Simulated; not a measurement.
# HgO2Ca2Br2, r2SCAN0: a self-consistent calculation at fixed positions

Program: an electronic-structure code (development build), plane waves with its own PAW datasets. The cell is a known structure type with other elements put in, at an estimated volume. It was generated, and needn't be a real material.

## Input

Lengths are in Å, energies in eV and positions fractional. Keys for the starting density, mixing and convergence are left out.

```yaml
crystal:
  lattice:
    - [0.0, 3.962136, 0.0]
    - [3.962136, 0.0, 0.0]
    - [1.981068, 1.981068, -8.826105]
  atoms:
    - { symbol: Hg, position: [0.0, 0.0, 0.0] }
    - { symbol: O, position: [0.5, 0.0, 0.0] }
    - { symbol: O, position: [0.0, 0.5, 0.0] }
    - { symbol: Ca, position: [0.4097, 0.4097, 0.1806] }
    - { symbol: Ca, position: [0.5903, 0.5903, 0.8194] }
    - { symbol: Br, position: [0.1707, 0.1707, 0.6586] }
    - { symbol: Br, position: [0.8293, 0.8293, 0.3414] }
kpoints:
  mp_grid: { grid: [3, 3, 1], shift: [0, 0, 0] }
magnetization:
  spin_polarized: false
scf:
  occupations: { method: fermi_dirac, width: 0.036 }
hamiltonian:
  pseudopotentials: { kind: paw }
  xc: r2scan0
basis:
  ecutwfc: 500
```

## Result

The hybrid ran on the mesh above. Its free energy and density were then corrected to a 5×5×2 mesh, by adding the change that an r2SCAN run showed between the two meshes.

- Free energy: -24194.7260 eV per cell, -3456.3894 eV per atom (its zero depends on the PAW datasets)
- Valence electrons: 66
- k-points at the start of the run: 4
- Spin: not polarised

Electrons near each atom are the smooth valence density's integral over a sphere (radii in Å: Hg 1.40, O 0.95, Ca 1.40, Br 1.40). The spheres may overlap, only waves up to 11 Å⁻¹ are summed, and the values aren't ionic charges.

| Atom | Electrons |
|---|---|
| Hg 1 | 19.49 |
| O 2 | 5.88 |
| O 3 | 5.88 |
| Ca 4 | 8.35 |
| Ca 5 | 8.35 |
| Br 6 | 6.14 |
| Br 7 | 6.14 |

Long-wave Fourier components of the smooth valence density, as its integral over the cell times exp(-iG·r), in electrons:

| h k l | d, Å | Re | Im |
|---|---|---|---|
| 0 0 1 | 8.826 | 31.3 | 0.00 |
| 0 0 2 | 4.413 | 13.7 | 0.00 |
| 0 1 0 | 3.866 | 7.63 | 0.00 |
| 0 1 1 | 3.866 | 7.63 | 0.00 |
| 1 0 0 | 3.866 | 7.63 | 0.00 |
| 1 0 1 | 3.866 | 7.63 | 0.00 |
| 0 1 2 | 3.287 | 8.13 | 0.00 |
| 0 1 -1 | 3.287 | 8.13 | 0.00 |
| 1 0 2 | 3.287 | 8.13 | 0.00 |
| 1 0 -1 | 3.287 | 8.13 | 0.00 |
| 0 0 3 | 2.942 | 16.2 | 0.00 |
| 1 1 1 | 2.802 | 18.6 | 0.00 |
| 1 -1 0 | 2.802 | 18.6 | 0.00 |
| 1 1 0 | 2.670 | 4.76 | 0.00 |

This state isn't known to be the ground state.
